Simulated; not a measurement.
# Cr2Te2, PBE with spin-orbit coupling: a self-consistent calculation at fixed positions

Program: an electronic-structure code (development build), plane waves with its own PAW datasets. The cell matches entry 1525990 of the Crystallography Open Database, at 0.976 times its volume per atom.

## Input

Lengths are in Å, energies in eV and positions fractional. Keys for the starting density, mixing and convergence are left out.

```yaml
crystal:
  lattice:
    - [3.75991752, 0.0, 0.0]
    - [-1.87995876, 3.25618778, 0.0]
    - [0.0, 0.0, 5.75396348]
  atoms:
    - { symbol: Cr, position: [0.0, 0.0, 0.0], spin: 3, spin_axis: [0.0, 0.0, 1.0] }
    - { symbol: Cr, position: [0.0, 0.0, 0.5], spin: -3, spin_axis: [0.0, 0.0, 1.0] }
    - { symbol: Te, position: [0.3333, 0.6667, 0.25] }
    - { symbol: Te, position: [0.6666, 0.3333, 0.75] }
kpoints:
  mp_grid: { grid: [6, 6, 3], shift: [0.0, 0.0, 0.0] }
magnetization:
  noncollinear: true
  spin_orbit: true
scf:
  occupations: { method: gaussian, width: 0.0723 }
hamiltonian:
  pseudopotentials: { kind: paw_fr }
  xc: pbe
basis:
  ecutwfc: 420
```

## Result

- Free energy: -20720.0644 eV per cell, -5180.0161 eV per atom (its zero depends on the PAW datasets)
- Energy extrapolated to zero smearing: -20720.0606 eV per cell
- Valence electrons: 60
- k-points at the start of the run: 39
- Spin: spinor wavefunctions
- Total spin moment of the cell: about (0.0, 0.0, 0.0) μB

Electrons near each atom are the smooth valence density's integral over a sphere (radii in Å: Cr 1.40, Te 1.40). The spheres may overlap, only waves up to 11 Å⁻¹ are summed, and the values aren't ionic charges. The spin moments are the program's own, under a smooth weight round each atom that overlaps its neighbours', so an atom can show some of a neighbour's spin and they needn't add up to the total.

| Atom | Electrons | Spin moment (x, y, z), μB |
|---|---|---|
| Cr 1 | 13.68 | 0.00, 0.00, 2.26 |
| Cr 2 | 13.68 | 0.00, 0.00, -2.26 |
| Te 3 | 14.47 | 0.00, 0.00, 0.00 |
| Te 4 | 14.47 | 0.00, 0.00, 0.00 |

Long-wave Fourier components of the smooth valence density, as its integral over the cell times exp(-iG·r), in electrons:

| h k l | d, Å | Re | Im |
|---|---|---|---|
| 0 1 0 | 3.256 | 9.84 | 0.00 |
| 1 0 0 | 3.256 | 9.83 | 0.00 |
| 1 -1 0 | 3.256 | 9.83 | 0.00 |
| 0 0 2 | 2.877 | 0.22 | 0.00 |
| 0 1 1 | 2.834 | 15.4 | 0.00 |
| 0 1 -1 | 2.834 | -15.4 | 0.00 |
| 1 0 1 | 2.834 | -15.4 | 0.00 |
| 1 0 -1 | 2.834 | 15.4 | 0.00 |
| 1 -1 1 | 2.834 | 15.4 | 0.00 |
| 1 -1 -1 | 2.834 | -15.4 | 0.00 |
| 0 1 2 | 2.156 | 20.9 | 0.00 |
| 0 1 -2 | 2.156 | 20.9 | 0.00 |
| 1 0 2 | 2.156 | 20.9 | 0.00 |
| 1 0 -2 | 2.156 | 20.9 | 0.00 |

A later search on this cell and these settings reached a state 6.2 meV per atom lower, so the state above isn't the ground state.
